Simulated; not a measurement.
# Rh2Sc2Zn2P2, revPBE: a self-consistent calculation at fixed positions

Program: an electronic-structure code (development build), plane waves with its own PAW datasets. The cell is a known structure type with other elements put in, at an estimated volume. It was generated, and needn't be a real material.

## Input

Lengths are in Å, energies in eV and positions fractional. Keys for the starting density, mixing and convergence are left out.

```yaml
crystal:
  lattice:
    - [3.901512, 0.0, 0.0]
    - [0.0, 3.901512, 0.0]
    - [0.0, 0.0, 8.720742]
  atoms:
    - { symbol: Rh, position: [0.25, 0.25, 0.3424] }
    - { symbol: Rh, position: [0.75, 0.75, 0.6576] }
    - { symbol: Sc, position: [0.25, 0.75, 0.5] }
    - { symbol: Sc, position: [0.75, 0.25, 0.5] }
    - { symbol: Zn, position: [0.25, 0.75, 0.0] }
    - { symbol: Zn, position: [0.75, 0.25, 0.0] }
    - { symbol: P, position: [0.75, 0.75, 0.1642] }
    - { symbol: P, position: [0.25, 0.25, 0.8358] }
kpoints:
  mp_grid: { grid: [5, 5, 2], shift: [0.5, 0.5, 0.0] }
magnetization:
  spin_polarized: false
scf:
  occupations: { method: fermi_dirac }
  lower_state_search: "off"
hamiltonian:
  pseudopotentials: { kind: paw }
  xc: revpbe
basis:
  ecutwfc: 420
```

## Result

- Free energy: -25254.5207 eV per cell, -3156.8151 eV per atom (its zero depends on the PAW datasets)
- Energy extrapolated to zero smearing: -25254.4364 eV per cell
- Valence electrons: 90
- k-points at the start of the run: 12
- Spin: not polarised

Electrons near each atom are the smooth valence density's integral over a sphere (radii in Å: Rh 1.40, Sc 1.40, Zn 1.40, P 1.39). The spheres may overlap, only waves up to 11 Å⁻¹ are summed, and the values aren't ionic charges.

| Atom | Electrons |
|---|---|
| Rh 1 | 16.56 |
| Rh 2 | 16.56 |
| Sc 3 | 10.46 |
| Sc 4 | 10.46 |
| Zn 5 | 11.52 |
| Zn 6 | 11.52 |
| P 7 | 4.52 |
| P 8 | 4.52 |

Long-wave Fourier components of the smooth valence density, as its integral over the cell times exp(-iG·r), in electrons:

| h k l | d, Å | Re | Im |
|---|---|---|---|
| 0 0 1 | 8.721 | -10.6 | 0.00 |
| 0 0 2 | 4.360 | 22.8 | 0.00 |
| 0 1 1 | 3.561 | -16.1 | 0.00 |
| 0 1 -1 | 3.561 | 16.1 | 0.00 |
| 1 0 1 | 3.561 | -16.1 | 0.00 |
| 1 0 -1 | 3.561 | 16.1 | 0.00 |
| 0 1 2 | 2.908 | 22.4 | 0.00 |
| 0 1 -2 | 2.908 | -22.4 | 0.00 |
| 1 0 2 | 2.908 | 22.4 | 0.00 |
| 1 0 -2 | 2.908 | -22.4 | 0.00 |
| 0 0 3 | 2.907 | 21.2 | 0.00 |
| 1 1 0 | 2.759 | 5.01 | 0.00 |
| 1 -1 0 | 2.759 | -5.01 | 0.00 |
| 1 1 1 | 2.630 | 13.5 | 0.00 |

This state isn't known to be the ground state.
